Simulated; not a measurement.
# CuO2Ca2Br2, HSE06: a self-consistent calculation at fixed positions

Program: an electronic-structure code (development build), plane waves with its own PAW datasets. The cell matches entry 2002175 of the Crystallography Open Database, at 0.987 times its volume per atom.

## Input

Lengths are in Å, energies in eV and positions fractional. Keys for the starting density, mixing and convergence are left out.

```yaml
crystal:
  lattice:
    - [0.0, 3.858019, 0.0]
    - [3.858019, 0.0, 0.0]
    - [1.929009, 1.929009, -8.594172]
  atoms:
    - { symbol: Cu, position: [0.0, 0.0, 0.0] }
    - { symbol: O, position: [0.5, 0.0, 0.0] }
    - { symbol: O, position: [0.0, 0.5, 0.0] }
    - { symbol: Ca, position: [0.4097, 0.4097, 0.1806] }
    - { symbol: Ca, position: [0.5903, 0.5903, 0.8194] }
    - { symbol: Br, position: [0.1707, 0.1707, 0.6586] }
    - { symbol: Br, position: [0.8293, 0.8293, 0.3414] }
kpoints:
  mp_grid: { grid: [3, 3, 1], shift: [0, 0, 0] }
magnetization:
  spin_polarized: false
scf:
  occupations: { method: fermi_dirac, width: 0.0115 }
hamiltonian:
  pseudopotentials: { kind: paw }
  xc: hse06
basis:
  ecutwfc: 420
```

## Result

The hybrid ran on the mesh above. Its free energy and density were then corrected to a 5×5×2 mesh, by adding the change that a PBE run showed between the two meshes.

- Free energy: -16972.4447 eV per cell, -2424.6350 eV per atom (its zero depends on the PAW datasets)
- Valence electrons: 65
- k-points at the start of the run: 4
- Spin: not polarised

Electrons near each atom are the smooth valence density's integral over a sphere (radii in Å: Cu 1.40, O 0.95, Ca 1.40, Br 1.40). The spheres may overlap, only waves up to 11 Å⁻¹ are summed, and the values aren't ionic charges.

| Atom | Electrons |
|---|---|
| Cu 1 | 19.32 |
| O 2 | 5.73 |
| O 3 | 5.73 |
| Ca 4 | 8.44 |
| Ca 5 | 8.44 |
| Br 6 | 6.15 |
| Br 7 | 6.15 |

Long-wave Fourier components of the smooth valence density, as its integral over the cell times exp(-iG·r), in electrons:

| h k l | d, Å | Re | Im |
|---|---|---|---|
| 0 0 1 | 8.594 | 30.7 | 0.00 |
| 0 0 2 | 4.297 | 14.2 | 0.00 |
| 0 1 0 | 3.764 | 8.55 | 0.00 |
| 0 1 1 | 3.764 | 8.55 | 0.00 |
| 1 0 0 | 3.764 | 8.55 | 0.00 |
| 1 0 1 | 3.764 | 8.55 | 0.00 |
| 0 1 2 | 3.200 | 9.87 | 0.00 |
| 1 0 2 | 3.200 | 9.87 | 0.00 |
| 0 1 -1 | 3.200 | 9.87 | 0.00 |
| 1 0 -1 | 3.200 | 9.87 | 0.00 |
| 0 0 3 | 2.865 | 17.6 | 0.00 |
| 1 1 1 | 2.728 | 20.3 | 0.00 |
| 1 -1 0 | 2.728 | 20.3 | 0.00 |
| 1 1 2 | 2.600 | 7.33 | 0.00 |

This state isn't known to be the ground state.
